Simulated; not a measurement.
# O2Na5SNi, r2SCAN: a self-consistent calculation at fixed positions

Program: an electronic-structure code (development build), plane waves with its own PAW datasets. The cell matches entry 1534550 of the Crystallography Open Database, at 0.960 times its volume per atom.

## Input

Lengths are in Å, energies in eV and positions fractional. Keys for the starting density, mixing and convergence are left out.

```yaml
crystal:
  lattice:
    - [4.51999712, 0.0, 0.0]
    - [0.0, 4.51999712, 0.0]
    - [0.0, 0.0, 8.03141778]
  atoms:
    - { symbol: O, position: [0.0, 0.0, 0.2191] }
    - { symbol: O, position: [0.0, 0.0, 0.7809] }
    - { symbol: Na, position: [0.0, 0.5, 0.2575] }
    - { symbol: Na, position: [0.5, 0.0, 0.2575] }
    - { symbol: Na, position: [0.0, 0.5, 0.7425] }
    - { symbol: Na, position: [0.5, 0.0, 0.7425] }
    - { symbol: S, position: [0.5, 0.5, 0.5] }
    - { symbol: Na, position: [0.0, 0.0, 0.5] }
    - { symbol: Ni, position: [0.0, 0.0, 0.0] }
kpoints:
  mp_grid: { grid: [4, 4, 3], shift: [0.5, 0.5, 0.0] }
magnetization:
  spin_polarized: false
scf:
  occupations: { method: fermi_dirac, width: 0.0206 }
  lower_state_search: "off"
hamiltonian:
  pseudopotentials: { kind: paw }
  xc: r2scan
basis:
  ecutwfc: 500
```

## Result

- Free energy: -15336.7350 eV per cell, -1704.0817 eV per atom (its zero depends on the PAW datasets)
- Energy extrapolated to zero smearing: -15336.7165 eV per cell
- Valence electrons: 81
- k-points at the start of the run: 6
- Spin: not polarised

Electrons near each atom are the smooth valence density's integral over a sphere (radii in Å: O 0.95, Na 1.40, S 1.32, Ni 1.38). The spheres may overlap, only waves up to 11 Å⁻¹ are summed, and the values aren't ionic charges.

| Atom | Electrons |
|---|---|
| O 1 | 5.72 |
| O 2 | 5.72 |
| Na 3 | 8.41 |
| Na 4 | 8.41 |
| Na 5 | 8.41 |
| Na 6 | 8.41 |
| S 7 | 5.28 |
| Na 8 | 8.40 |
| Ni 9 | 18.33 |

Long-wave Fourier components of the smooth valence density, as its integral over the cell times exp(-iG·r), in electrons:

| h k l | d, Å | Re | Im |
|---|---|---|---|
| 0 0 1 | 8.031 | 3.90 | 0.00 |
| 0 1 0 | 4.520 | 29.9 | 0.00 |
| 1 0 0 | 4.520 | 29.9 | 0.00 |
| 0 0 2 | 4.016 | -12.6 | 0.00 |
| 0 1 1 | 3.939 | 13.8 | 0.00 |
| 0 1 -1 | 3.939 | 13.8 | 0.00 |
| 1 0 1 | 3.939 | 13.8 | 0.00 |
| 1 0 -1 | 3.939 | 13.8 | 0.00 |
| 1 1 0 | 3.196 | 5.89 | 0.00 |
| 1 -1 0 | 3.196 | 5.89 | 0.00 |
| 0 1 2 | 3.002 | 9.01 | 0.00 |
| 0 1 -2 | 3.002 | 9.01 | 0.00 |
| 1 0 2 | 3.002 | 9.01 | 0.00 |
| 1 0 -2 | 3.002 | 9.01 | 0.00 |

This state isn't known to be the ground state.
